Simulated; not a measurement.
# Gd4Pb12, r2SCAN: a self-consistent calculation at fixed positions

Program: an electronic-structure code (development build), plane waves with its own PAW datasets. The cell is a crystal's, with a point defect. It was generated, and needn't be a real material.

## Input

Lengths are in Å, energies in eV and positions fractional. Keys for the starting density, mixing and convergence are left out.

```yaml
crystal:
  lattice:
    - [4.264248, 4.56569, -4.604353]
    - [-4.469682, 4.734831, 4.56806]
    - [4.823533, -0.120863, 5.042775]
  atoms:
    - { symbol: Gd, position: [0.9935, 0.985152, 0.977746], spin: 7.0 }
    - { symbol: Gd, position: [0.481142, 0.534701, 0.979347], spin: 7.0 }
    - { symbol: Pb, position: [0.746846, 0.27418, 0.526648] }
    - { symbol: Gd, position: [0.273484, 0.769559, 0.477276], spin: 7.0 }
    - { symbol: Gd, position: [0.383311, 0.111801, 0.717252], spin: 7.0 }
    - { symbol: Pb, position: [0.905678, 0.636919, 0.77736] }
    - { symbol: Pb, position: [0.120197, 0.370671, 0.248266] }
    - { symbol: Pb, position: [0.623537, 0.870614, 0.234436] }
    - { symbol: Pb, position: [0.002971, 0.016285, 0.494978] }
    - { symbol: Pb, position: [0.519946, 0.524816, 0.526096] }
    - { symbol: Pb, position: [0.746345, 0.257534, 0.975501] }
    - { symbol: Pb, position: [0.266863, 0.773622, 0.97585] }
    - { symbol: Pb, position: [0.380029, 0.123285, 0.240383] }
    - { symbol: Pb, position: [0.880345, 0.628358, 0.254432] }
    - { symbol: Pb, position: [0.103438, 0.386116, 0.737519] }
    - { symbol: Pb, position: [0.605857, 0.870515, 0.748465] }
kpoints:
  mp_grid: { grid: [3, 3, 3], shift: [0.0, 0.0, 0.5] }
magnetization:
  spin_polarized: true
scf:
  occupations: { method: gaussian, width: 0.0136 }
hamiltonian:
  pseudopotentials: { kind: paw }
  xc: r2scan
basis:
  ecutwfc: 500
```

## Result

- Free energy: -180435.9026 eV per cell, -11277.2439 eV per atom (its zero depends on the PAW datasets)
- Energy extrapolated to zero smearing: -180435.9023 eV per cell
- Valence electrons: 240
- k-points at the start of the run: 14
- Spin: collinear

Electrons near each atom are the smooth valence density's integral over a sphere (radii in Å: Gd 1.40, Pb 1.40). The spheres may overlap, only waves up to 11 Å⁻¹ are summed, and the values aren't ionic charges. The spin moments are the program's own, from other spheres that don't overlap.

| Atom | Electrons | Spin moment, μB |
|---|---|---|
| Gd 1 | 15.77 | 7.13 |
| Gd 2 | 15.80 | 7.11 |
| Pb 3 | 12.13 | 0.01 |
| Gd 4 | 15.84 | 7.21 |
| Gd 5 | 15.89 | 7.32 |
| Pb 6 | 12.21 | 0.02 |
| Pb 7 | 12.08 | -0.02 |
| Pb 8 | 12.16 | 0.00 |
| Pb 9 | 12.15 | 0.00 |
| Pb 10 | 12.18 | -0.01 |
| Pb 11 | 12.15 | 0.00 |
| Pb 12 | 12.33 | -0.01 |
| Pb 13 | 12.16 | -0.02 |
| Pb 14 | 12.13 | -0.01 |
| Pb 15 | 12.21 | -0.01 |
| Pb 16 | 12.31 | -0.01 |

Long-wave Fourier components of the smooth valence density, as the integral over the cell of the density times exp(-iG·r), in electrons:

| h k l | d, Å | Re | Im |
|---|---|---|---|
| 0 1 0 | 7.589 | 5.46 | 9.47 |
| 1 0 0 | 7.393 | -5.43 | -6.91 |
| 0 0 1 | 6.967 | 3.07 | 12.6 |
| 1 -1 0 | 6.324 | -4.66 | -0.97 |
| 1 0 -1 | 5.221 | 3.19 | 8.23 |
| 0 1 -1 | 5.136 | -3.87 | 3.63 |
| 0 1 1 | 5.129 | 2.70 | 4.68 |
| 1 0 1 | 4.932 | 1.91 | 0.94 |
| 1 -1 -1 | 4.797 | 6.36 | 7.59 |
| 1 1 0 | 4.647 | 5.57 | -11.8 |
| 1 -1 1 | 4.576 | 12.1 | 0.13 |
| 1 1 -1 | 3.933 | 3.96 | 1.87 |
| 1 -2 0 | 3.880 | 4.55 | -10.4 |
| 1 1 1 | 3.802 | 4.30 | 11.3 |

This state isn't known to be the ground state.
